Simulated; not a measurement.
# N5Cu4, r2SCAN: a self-consistent calculation at fixed positions

Program: an electronic-structure code (development build), plane waves with its own PAW datasets. The cell is a known structure type with other elements put in, at an estimated volume. It was generated, and needn't be a real material.

## Input

Lengths are in Å, energies in eV and positions fractional. Keys for the starting density, mixing and convergence are left out.

```yaml
crystal:
  lattice:
    - [0.0, 0.0, 4.06897828]
    - [3.25338357, -3.25338357, 2.03448865]
    - [3.25338357, 3.25338357, -2.03448865]
  atoms:
    - { symbol: "N", position: [0.5, 0.0, 0.0] }
    - { symbol: "N", position: [0.3, 0.8, 0.4] }
    - { symbol: "N", position: [0.1, 0.6, 0.8] }
    - { symbol: "N", position: [0.7, 0.2, 0.6] }
    - { symbol: "N", position: [0.9, 0.4, 0.2] }
    - { symbol: Cu, position: [0.2, 0.2, 0.6] }
    - { symbol: Cu, position: [0.4, 0.4, 0.2] }
    - { symbol: Cu, position: [0.8, 0.8, 0.4] }
    - { symbol: Cu, position: [0.6, 0.6, 0.8] }
kpoints:
  mp_grid: { grid: [5, 4, 4], shift: [0.0, 0.0, 0.0] }
magnetization:
  spin_polarized: false
scf:
  occupations: { method: gaussian, width: 0.1109 }
  lower_state_search: "off"
hamiltonian:
  pseudopotentials: { kind: paw }
  xc: r2scan
basis:
  ecutwfc: 500
```

## Result

- Free energy: -28437.0272 eV per cell, -3159.6697 eV per atom (its zero depends on the PAW datasets)
- Energy extrapolated to zero smearing: -28437.0077 eV per cell
- Valence electrons: 101
- k-points at the start of the run: 42
- Spin: not polarised

Electrons near each atom are the smooth valence density's integral over a sphere (radii in Å: N 1.02, Cu 1.40). The spheres may overlap, only waves up to 11 Å⁻¹ are summed, and the values aren't ionic charges.

| Atom | Electrons |
|---|---|
| N 1 | 4.58 |
| N 2 | 4.74 |
| N 3 | 4.74 |
| N 4 | 4.74 |
| N 5 | 4.74 |
| Cu 6 | 19.16 |
| Cu 7 | 19.15 |
| Cu 8 | 19.16 |
| Cu 9 | 19.15 |

Long-wave Fourier components of the smooth valence density, as its integral over the cell times exp(-iG·r), in electrons:

| h k l | d, Å | Re | Im |
|---|---|---|---|
| 0 0 1 | 4.601 | -16.6 | 0.00 |
| 0 1 0 | 4.601 | -16.6 | 0.00 |
| 1 0 0 | 3.450 | -15.2 | 0.00 |
| 1 0 -1 | 3.450 | -15.2 | 0.00 |
| 1 1 -1 | 3.450 | -15.2 | 0.00 |
| 1 1 0 | 3.450 | -15.2 | 0.00 |
| 0 1 -1 | 3.253 | -14.9 | 0.00 |
| 0 1 1 | 3.253 | -14.9 | 0.00 |
| 1 0 1 | 2.367 | -12.7 | 0.00 |
| 1 1 -2 | 2.367 | -12.7 | 0.00 |
| 1 0 -2 | 2.367 | 38.0 | 0.00 |
| 1 1 1 | 2.367 | 38.0 | 0.00 |
| 1 2 -1 | 2.367 | 38.0 | 0.00 |
| 1 -1 0 | 2.367 | 38.0 | 0.00 |

This state isn't known to be the ground state.
